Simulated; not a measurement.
# Rb2Au2Te2, r2SCAN: a self-consistent calculation at fixed positions

Program: an electronic-structure code (development build), plane waves with its own PAW datasets. The cell is a known structure type with other elements put in, at an estimated volume. It was generated, and needn't be a real material.

## Input

Lengths are in Å, energies in eV and positions fractional. Keys for the starting density, mixing and convergence are left out.

```yaml
crystal:
  lattice:
    - [6.229542, 0.0, 0.0]
    - [0.0, 5.342903, 0.0]
    - [0.0, 0.0, 7.193411]
  atoms:
    - { symbol: Rb, position: [0.25, 0.5, 0.7107] }
    - { symbol: Rb, position: [0.75, 0.5, 0.2893] }
    - { symbol: Au, position: [0.0, 0.0, 0.0] }
    - { symbol: Au, position: [0.5, 0.0, 0.0] }
    - { symbol: Te, position: [0.25, 0.0, 0.2907] }
    - { symbol: Te, position: [0.75, 0.0, 0.7093] }
kpoints:
  mp_grid: { grid: [3, 4, 3], shift: [0.0, 0.0, 0.0] }
magnetization:
  spin_polarized: false
scf:
  occupations: { method: fermi_dirac, width: 0.0563 }
  lower_state_search: "off"
hamiltonian:
  pseudopotentials: { kind: paw }
  xc: r2scan
basis:
  ecutwfc: 500
```

## Result

- Free energy: -46877.3033 eV per cell, -7812.8839 eV per atom (its zero depends on the PAW datasets)
- Energy extrapolated to zero smearing: -46877.3033 eV per cell
- Valence electrons: 88
- k-points at the start of the run: 12
- Spin: not polarised

Electrons near each atom are the smooth valence density's integral over a sphere (radii in Å: Rb 1.40, Au 1.40, Te 1.40). The spheres may overlap, only waves up to 11 Å⁻¹ are summed, and the values aren't ionic charges.

| Atom | Electrons |
|---|---|
| Rb 1 | 7.44 |
| Rb 2 | 7.44 |
| Au 3 | 17.89 |
| Au 4 | 17.89 |
| Te 5 | 14.18 |
| Te 6 | 14.18 |

Long-wave Fourier components of the smooth valence density, as its integral over the cell times exp(-iG·r), in electrons:

| h k l | d, Å | Re | Im |
|---|---|---|---|
| 0 0 1 | 7.193 | 23.8 | 0.00 |
| 0 1 0 | 5.343 | 45.6 | 0.00 |
| 1 0 1 | 4.709 | -12.5 | 0.00 |
| 1 0 -1 | 4.709 | 12.5 | 0.00 |
| 0 1 1 | 4.289 | 26.4 | 0.00 |
| 0 1 -1 | 4.289 | 26.4 | 0.00 |
| 0 0 2 | 3.597 | -1.06 | 0.00 |
| 1 1 1 | 3.533 | -30.2 | 0.00 |
| 1 1 -1 | 3.533 | 30.2 | 0.00 |
| 1 -1 1 | 3.533 | -30.2 | 0.00 |
| 1 -1 -1 | 3.533 | 30.2 | 0.00 |
| 1 0 2 | 3.115 | 5.50 | 0.00 |
| 1 0 -2 | 3.115 | -5.50 | 0.00 |
| 2 0 0 | 3.115 | -3.94 | 0.00 |

This state isn't known to be the ground state.
